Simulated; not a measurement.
# NiN2Zr2, r2SCAN: a self-consistent calculation at fixed positions

Program: an electronic-structure code (development build), plane waves with its own PAW datasets. The cell is a known structure type with other elements put in, then strained and with its atoms displaced. It was generated, and needn't be a real material.

## Input

Lengths are in Å, energies in eV and positions fractional. Keys for the starting density, mixing and convergence are left out.

```yaml
crystal:
  lattice:
    - [3.333983, 3.53304, 0.044876]
    - [3.387476, -3.586532, 0.020079]
    - [-0.032478, -0.012398, -3.599255]
  atoms:
    - { symbol: Ni, position: [0.996918, 0.984231, 0.021427] }
    - { symbol: "N", position: [0.246134, 0.74343, 0.980472] }
    - { symbol: "N", position: [0.751857, 0.239168, 0.006764] }
    - { symbol: Zr, position: [0.257063, 0.252822, 0.487806] }
    - { symbol: Zr, position: [0.763295, 0.742174, 0.485714] }
kpoints:
  mp_grid: { grid: [4, 4, 5], shift: [0.0, 0.5, 0.5] }
magnetization:
  spin_polarized: false
scf:
  occupations: { method: fermi_dirac }
  lower_state_search: "off"
hamiltonian:
  pseudopotentials: { kind: paw }
  xc: r2scan
basis:
  ecutwfc: 500
```

## Result

- Free energy: -15001.9103 eV per cell, -3000.3821 eV per atom (its zero depends on the PAW datasets)
- Energy extrapolated to zero smearing: -15001.8631 eV per cell
- Valence electrons: 52
- k-points at the start of the run: 40
- Spin: not polarised

Electrons near each atom are the smooth valence density's integral over a sphere (radii in Å: Ni 1.38, N 1.02, Zr 1.40). The spheres may overlap, only waves up to 11 Å⁻¹ are summed, and the values aren't ionic charges.

| Atom | Electrons |
|---|---|
| Ni 1 | 19.19 |
| N 2 | 4.64 |
| N 3 | 4.62 |
| Zr 4 | 9.78 |
| Zr 5 | 9.87 |

Long-wave Fourier components of the smooth valence density, as its integral over the cell times exp(-iG·r), in electrons:

| h k l | d, Å | Re | Im |
|---|---|---|---|
| 0 1 0 | 4.925 | 15.6 | 1.60 |
| 1 0 0 | 4.849 | 16.6 | 0.30 |
| 0 0 1 | 3.599 | 8.33 | -2.85 |
| 1 -1 0 | 3.559 | 20.7 | -1.91 |
| 1 1 0 | 3.360 | 8.51 | 2.80 |
| 0 1 -1 | 2.918 | 13.9 | 3.13 |
| 1 0 -1 | 2.916 | 12.4 | 2.16 |
| 0 1 1 | 2.894 | 13.2 | -0.52 |
| 1 0 1 | 2.865 | 13.6 | -1.53 |
| 1 -1 -1 | 2.540 | -2.59 | 2.77 |
| 1 -1 1 | 2.522 | -2.92 | -2.67 |
| 1 1 -1 | 2.479 | 26.3 | 1.99 |
| 0 2 0 | 2.462 | -2.49 | 1.54 |
| 1 1 1 | 2.433 | 26.1 | 0.64 |

This state isn't known to be the ground state.
